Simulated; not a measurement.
# F6TiK2, a composed functional: a self-consistent calculation at fixed positions

Program: an electronic-structure code (development build), plane waves with its own PAW datasets. The cell is strained, with displaced atoms. It was generated, and needn't be a real material.

## Input

Lengths are in Å, energies in eV and positions fractional. Keys for the starting density, mixing and convergence are left out.

```yaml
crystal:
  lattice:
    - [5.841643, -0.049473, -0.000945]
    - [-2.963666, 5.085139, 0.051478]
    - [-0.00077, 0.047982, 4.697893]
  atoms:
    - { symbol: F, position: [0.112715, 0.840916, 0.189255] }
    - { symbol: F, position: [0.174535, 0.305154, 0.213351] }
    - { symbol: F, position: [0.676942, 0.853925, 0.261029] }
    - { symbol: F, position: [0.892018, 0.208723, 0.744828] }
    - { symbol: F, position: [0.332439, 0.162635, 0.791082] }
    - { symbol: F, position: [0.846957, 0.688589, 0.827034] }
    - { symbol: Ti, position: [0.952517, 0.973254, 0.999823] }
    - { symbol: K, position: [0.325513, 0.677589, 0.709348] }
    - { symbol: K, position: [0.683231, 0.338163, 0.275956] }
kpoints:
  mp_grid: { grid: [2, 2, 2], shift: [0, 0, 0] }
magnetization:
  spin_polarized: false
scf:
  occupations: { method: fermi_dirac, width: 0.085 }
hamiltonian:
  pseudopotentials: { kind: paw }
  xc:
    exchange: pbe
    correlation: pbe
    exx: { coeff: 0.199, omega: 0.231 }
basis:
  ecutwfc: 420
```

## Result

The hybrid ran on the mesh above. Its free energy and density were then corrected to a 4×4×4 mesh, by adding the change that a PBE run showed between the two meshes.

- Free energy: -10436.6193 eV per cell, -1159.6244 eV per atom (its zero depends on the PAW datasets)
- Valence electrons: 72
- k-points at the start of the run: 8
- Spin: not polarised

Electrons near each atom are the smooth valence density's integral over a sphere (radii in Å: F 0.96, Ti 1.40, K 1.40). The spheres may overlap, only waves up to 11 Å⁻¹ are summed, and the values aren't ionic charges.

| Atom | Electrons |
|---|---|
| F 1 | 6.82 |
| F 2 | 6.73 |
| F 3 | 6.75 |
| F 4 | 6.73 |
| F 5 | 6.71 |
| F 6 | 6.84 |
| Ti 7 | 12.78 |
| K 8 | 7.81 |
| K 9 | 7.81 |

Long-wave Fourier components of the smooth valence density, as its integral over the cell times exp(-iG·r), in electrons:

| h k l | d, Å | Re | Im |
|---|---|---|---|
| 1 -1 0 | 5.096 | 11.8 | -0.02 |
| 0 1 0 | 5.059 | 10.4 | 0.29 |
| 1 0 0 | 5.022 | 13.5 | 2.28 |
| 0 0 1 | 4.697 | 14.1 | -0.41 |
| 0 1 1 | 3.478 | 8.88 | 1.05 |
| 1 -1 -1 | 3.472 | 12.7 | -1.99 |
| 1 0 1 | 3.448 | 15.1 | 0.79 |
| 1 -1 1 | 3.436 | 10.8 | -7.49 |
| 1 0 -1 | 3.413 | 7.90 | 0.22 |
| 0 1 -1 | 3.408 | 8.79 | 3.89 |
| 1 -2 0 | 2.942 | 6.83 | -0.85 |
| 2 -1 0 | 2.921 | 6.86 | 0.10 |
| 1 1 0 | 2.900 | 4.02 | 2.06 |
| 2 -2 0 | 2.548 | -13.1 | -0.78 |

This state isn't known to be the ground state.
